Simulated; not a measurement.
# PbF6K2, PBE: a self-consistent calculation at fixed positions

Program: an electronic-structure code (development build), plane waves with its own PAW datasets. The cell is a known structure type with other elements put in, at an estimated volume. It was generated, and needn't be a real material.

## Input

Lengths are in Å, energies in eV and positions fractional. Keys for the starting density, mixing and convergence are left out.

```yaml
crystal:
  lattice:
    - [3.06876, 5.315246, 0.0]
    - [-3.06876, 5.315246, 0.0]
    - [0.0, 0.0, 4.78251]
  atoms:
    - { symbol: Pb, position: [0.0, 0.0, 0.0] }
    - { symbol: F, position: [0.3254, 0.8373, 0.2299] }
    - { symbol: F, position: [0.8373, 0.3254, 0.2299] }
    - { symbol: F, position: [0.8373, 0.8373, 0.2299] }
    - { symbol: F, position: [0.1627, 0.1627, 0.7701] }
    - { symbol: F, position: [0.1627, 0.6746, 0.7701] }
    - { symbol: F, position: [0.6746, 0.1627, 0.7701] }
    - { symbol: K, position: [0.3333, 0.3334, 0.2955] }
    - { symbol: K, position: [0.6667, 0.6666, 0.7045] }
kpoints:
  mp_grid: { grid: [4, 4, 4], shift: [0.0, 0.0, 0.5] }
magnetization:
  spin_polarized: false
scf:
  occupations: { method: gaussian, width: 0.0442 }
  lower_state_search: "off"
hamiltonian:
  pseudopotentials: { kind: paw }
  xc: pbe
basis:
  ecutwfc: 420
```

## Result

- Free energy: -19836.9266 eV per cell, -2204.1030 eV per atom (its zero depends on the PAW datasets)
- Energy extrapolated to zero smearing: -19836.9266 eV per cell
- Valence electrons: 74
- k-points at the start of the run: 20
- Spin: not polarised

Electrons near each atom are the smooth valence density's integral over a sphere (radii in Å: Pb 1.40, F 0.96, K 1.40). The spheres may overlap, only waves up to 11 Å⁻¹ are summed, and the values aren't ionic charges.

| Atom | Electrons |
|---|---|
| Pb 1 | 12.41 |
| F 2 | 6.69 |
| F 3 | 6.69 |
| F 4 | 6.69 |
| F 5 | 6.69 |
| F 6 | 6.69 |
| F 7 | 6.69 |
| K 8 | 7.79 |
| K 9 | 7.79 |

Long-wave Fourier components of the smooth valence density, as its integral over the cell times exp(-iG·r), in electrons:

| h k l | d, Å | Re | Im |
|---|---|---|---|
| 0 1 0 | 5.315 | 11.4 | 0.00 |
| 1 0 0 | 5.315 | 11.4 | 0.00 |
| 1 1 0 | 5.315 | 11.4 | 0.00 |
| 0 0 1 | 4.782 | 11.3 | 0.00 |
| 0 1 1 | 3.555 | 11.1 | 0.00 |
| 0 1 -1 | 3.555 | 10.9 | 0.00 |
| 1 0 1 | 3.555 | 11.0 | 0.00 |
| 1 0 -1 | 3.555 | 11.0 | 0.00 |
| 1 1 1 | 3.555 | 11.0 | 0.00 |
| 1 1 -1 | 3.555 | 11.0 | 0.00 |
| 1 2 0 | 3.069 | 6.74 | 0.00 |
| 1 -1 0 | 3.069 | 6.74 | 0.00 |
| 2 1 0 | 3.069 | 6.74 | 0.00 |
| 0 2 0 | 2.658 | -13.3 | 0.00 |

This state isn't known to be the ground state.
